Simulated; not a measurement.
# Si2O6Ta4, a composed functional: a self-consistent calculation at fixed positions

Program: an electronic-structure code (development build), plane waves with its own PAW datasets. The cell is a known structure type with other elements put in, then strained and with its atoms displaced. It was generated, and needn't be a real material.

## Input

Lengths are in Å, energies in eV and positions fractional. Keys for the starting density, mixing and convergence are left out.

```yaml
crystal:
  lattice:
    - [0.10205, 6.024372, 0.022377]
    - [5.103148, -2.923782, 0.073176]
    - [-0.077813, -0.017879, -4.773201]
  atoms:
    - { symbol: Si, position: [0.162909, 0.002593, 0.451971] }
    - { symbol: Si, position: [0.827475, 0.990056, 0.941179] }
    - { symbol: O, position: [0.412492, 0.267398, 0.501264] }
    - { symbol: O, position: [0.583003, 0.735363, 0.001466] }
    - { symbol: O, position: [0.172071, 0.757449, 0.498634] }
    - { symbol: O, position: [0.845639, 0.26614, 0.993229] }
    - { symbol: Ta, position: [0.483804, 0.310682, 0.006235] }
    - { symbol: Ta, position: [0.495513, 0.669795, 0.48758] }
    - { symbol: Ta, position: [0.177128, 0.669252, 0.986934] }
    - { symbol: Ta, position: [0.829841, 0.324324, 0.504247] }
    - { symbol: O, position: [0.075736, 0.994379, 0.104459] }
    - { symbol: O, position: [0.93038, 0.0079, 0.620285] }
kpoints:
  mp_grid: { grid: [4, 4, 4], shift: [0.0, 0.0, 0.0] }
magnetization:
  spin_polarized: false
scf:
  occupations: { method: fermi_dirac, width: 0.029 }
  lower_state_search: "off"
hamiltonian:
  pseudopotentials: { kind: paw }
  xc: { exchange: { b88: 0.63, rpw86: 0.37 }, correlation: vwn5 }
basis:
  ecutwfc: 420
```

## Result

- Free energy: -45046.8925 eV per cell, -3753.9077 eV per atom (its zero depends on the PAW datasets)
- Energy extrapolated to zero smearing: -45046.8836 eV per cell
- Valence electrons: 96
- k-points at the start of the run: 36
- Spin: not polarised

Electrons near each atom are the smooth valence density's integral over a sphere (radii in Å: Si 1.40, O 0.95, Ta 1.40). The spheres may overlap, only waves up to 11 Å⁻¹ are summed, and the values aren't ionic charges.

| Atom | Electrons |
|---|---|
| Si 1 | 7.91 |
| Si 2 | 7.68 |
| O 3 | 5.96 |
| O 4 | 5.96 |
| O 5 | 6.01 |
| O 6 | 5.94 |
| Ta 7 | 11.09 |
| Ta 8 | 11.13 |
| Ta 9 | 11.11 |
| Ta 10 | 11.07 |
| O 11 | 6.00 |
| O 12 | 6.07 |

Long-wave Fourier components of the smooth valence density, as its integral over the cell times exp(-iG·r), in electrons:

| h k l | d, Å | Re | Im |
|---|---|---|---|
| 1 0 0 | 5.277 | -2.54 | -2.11 |
| 0 1 0 | 5.150 | -3.78 | -0.65 |
| 1 -1 0 | 5.123 | -1.88 | 0.78 |
| 0 0 1 | 4.771 | 0.25 | 0.65 |
| 1 0 -1 | 3.579 | 3.57 | -3.98 |
| 0 1 -1 | 3.558 | -0.18 | -0.37 |
| 1 -1 1 | 3.510 | -3.54 | -3.27 |
| 1 0 1 | 3.500 | -3.16 | -0.12 |
| 1 -1 -1 | 3.473 | 3.62 | -1.11 |
| 0 1 1 | 3.445 | 0.67 | 0.55 |
| 1 1 0 | 3.027 | 25.2 | -0.46 |
| 2 -1 0 | 3.011 | -23.9 | -0.24 |
| 1 -2 0 | 2.940 | 24.3 | -1.09 |
| 2 0 0 | 2.639 | 8.91 | 1.98 |

This state isn't known to be the ground state.
